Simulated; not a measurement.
# PdS2Cr, a composed functional: a self-consistent calculation at fixed positions

Program: an electronic-structure code (development build), plane waves with its own PAW datasets. The cell is a known structure type with other elements put in, at an estimated volume. It was generated, and needn't be a real material.

## Input

Lengths are in Å, energies in eV and positions fractional. Keys for the starting density, mixing and convergence are left out.

```yaml
crystal:
  lattice:
    - [1.69349659, 2.93322204, 0.0]
    - [-1.69349659, 2.93322204, 0.0]
    - [0.0, -1.95548103, 6.64383021]
  atoms:
    - { symbol: Pd, position: [0.0, 0.0, 0.0], spin: 1.0 }
    - { symbol: S, position: [0.142, 0.142, 0.426] }
    - { symbol: S, position: [0.26, 0.26, 0.78] }
    - { symbol: Cr, position: [0.858, 0.858, 0.574], spin: -3.0 }
kpoints:
  mp_grid: { grid: [6, 6, 3], shift: [0, 0, 0] }
magnetization:
  spin_polarized: true
scf:
  occupations: { method: fermi_dirac }
hamiltonian:
  pseudopotentials: { kind: paw }
  xc:
    exchange: hjs_pbesol
    correlation: pbesol
    exx: { coeff: 0.317, omega: 0.152 }
basis:
  ecutwfc: 420
```

## Result

- Free energy: -12075.6964 eV per cell, -3018.9241 eV per atom (its zero depends on the PAW datasets)
- Energy extrapolated to zero smearing: -12075.6820 eV per cell
- Valence electrons: 44
- k-points at the start of the run: 34
- Spin: collinear
- Total spin moment of the cell: about -3.0 μB

Electrons near each atom are the smooth valence density's integral over a sphere (radii in Å: Pd 1.40, S 1.32, Cr 1.40). The spheres may overlap, only waves up to 11 Å⁻¹ are summed, and the values aren't ionic charges. The spin moments are the program's own, from other spheres that don't overlap.

| Atom | Electrons | Spin moment, μB |
|---|---|---|
| Pd 1 | 17.30 | -0.04 |
| S 2 | 5.75 | 0.06 |
| S 3 | 5.69 | 0.09 |
| Cr 4 | 14.09 | -2.63 |

Long-wave Fourier components of the smooth valence density, as its integral over the cell times exp(-iG·r), in electrons:

| h k l | d, Å | Re | Im |
|---|---|---|---|
| 0 0 1 | 6.644 | 1.47 | 8.34 |
| 0 0 2 | 3.322 | 17.6 | -4.44 |
| 0 1 0 | 2.902 | 18.5 | 2.84 |
| 1 1 -1 | 2.902 | 18.6 | -2.84 |
| 1 0 0 | 2.902 | 18.5 | 2.84 |
| 0 1 -1 | 2.814 | 6.40 | -6.81 |
| 1 0 -1 | 2.814 | 6.40 | -6.81 |
| 1 1 0 | 2.814 | 6.40 | 6.81 |
| 0 1 1 | 2.528 | 2.54 | -3.04 |
| 1 0 1 | 2.528 | 2.54 | -3.04 |
| 1 1 -2 | 2.528 | 2.55 | 3.03 |
| 0 1 -2 | 2.363 | 6.61 | 7.50 |
| 1 1 1 | 2.363 | 6.61 | -7.50 |
| 1 0 -2 | 2.363 | 6.61 | 7.50 |

This state isn't known to be the ground state.
